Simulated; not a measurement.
# Sb3PdNa4Ti4O2, PBE: a self-consistent calculation at fixed positions

Program: an electronic-structure code (development build), plane waves with its own PAW datasets. The cell is a crystal's, with a point defect. It was generated, and needn't be a real material.

## Input

Lengths are in Å, energies in eV and positions fractional. Keys for the starting density, mixing and convergence are left out.

```yaml
crystal:
  lattice:
    - [0.001558, 8.249519, -0.001465]
    - [4.121276, 0.000779, -0.000491]
    - [2.062007, 2.064229, -8.221534]
  atoms:
    - { symbol: Sb, position: [0.052695, 0.127349, 0.751798] }
    - { symbol: Sb, position: [0.564098, 0.103041, 0.765564] }
    - { symbol: Sb, position: [0.441199, 0.880595, 0.246432] }
    - { symbol: Pd, position: [0.941742, 0.865372, 0.250012] }
    - { symbol: Na, position: [0.151737, 0.325868, 0.357839] }
    - { symbol: Na, position: [0.669791, 0.32962, 0.370619] }
    - { symbol: Na, position: [0.33511, 0.649782, 0.640534] }
    - { symbol: Na, position: [0.828285, 0.684125, 0.652521] }
    - { symbol: Ti, position: [0.254736, 0.987621, 0.998145] }
    - { symbol: Ti, position: [0.748103, 0.013429, 0.999065] }
    - { symbol: Ti, position: [0.992866, 0.489714, 0.997353] }
    - { symbol: Ti, position: [0.497539, 0.486724, 0.004966] }
    - { symbol: O, position: [0.249535, 0.501271, 0.995915] }
    - { symbol: O, position: [0.740899, 0.488331, 0.995567] }
kpoints:
  mp_grid: { grid: [3, 5, 3], shift: [0.5, 0.0, 0.5] }
magnetization:
  spin_polarized: false
scf:
  occupations: { method: fermi_dirac }
  lower_state_search: "off"
hamiltonian:
  pseudopotentials: { kind: paw }
  xc: pbe
basis:
  ecutwfc: 420
```

## Result

- Free energy: -43514.3693 eV per cell, -3108.1692 eV per atom (its zero depends on the PAW datasets)
- Energy extrapolated to zero smearing: -43514.2207 eV per cell
- Valence electrons: 159
- k-points at the start of the run: 23
- Spin: not polarised

Electrons near each atom are the smooth valence density's integral over a sphere (radii in Å: Sb 1.40, Pd 1.40, Na 1.40, Ti 1.40, O 0.95). The spheres may overlap, only waves up to 11 Å⁻¹ are summed, and the values aren't ionic charges.

| Atom | Electrons |
|---|---|
| Sb 1 | 13.27 |
| Sb 2 | 13.32 |
| Sb 3 | 13.27 |
| Pd 4 | 17.18 |
| Na 5 | 8.31 |
| Na 6 | 8.29 |
| Na 7 | 8.30 |
| Na 8 | 8.36 |
| Ti 9 | 11.05 |
| Ti 10 | 11.16 |
| Ti 11 | 10.94 |
| Ti 12 | 11.21 |
| O 13 | 5.71 |
| O 14 | 5.75 |

Long-wave Fourier components of the smooth valence density, as its integral over the cell times exp(-iG·r), in electrons:

| h k l | d, Å | Re | Im |
|---|---|---|---|
| 0 0 1 | 8.221 | 36.2 | -2.13 |
| 1 0 0 | 8.001 | 3.01 | 3.00 |
| 1 0 1 | 6.593 | -2.12 | -2.72 |
| 1 0 -1 | 5.142 | -1.68 | 3.21 |
| 0 0 2 | 4.111 | -7.45 | 2.92 |
| 1 0 2 | 4.083 | -6.81 | -0.98 |
| 2 0 1 | 4.001 | 11.2 | -3.09 |
| 2 0 0 | 4.000 | 10.8 | 2.31 |
| 0 1 1 | 3.998 | 12.6 | -2.90 |
| 0 1 0 | 3.997 | 9.42 | 1.45 |
| 1 1 1 | 3.664 | 2.24 | -0.88 |
| 1 -1 0 | 3.663 | 0.58 | 0.77 |
| 1 1 0 | 3.494 | 1.26 | 2.98 |
| 1 -1 -1 | 3.494 | 1.29 | 0.49 |

This state isn't known to be the ground state.
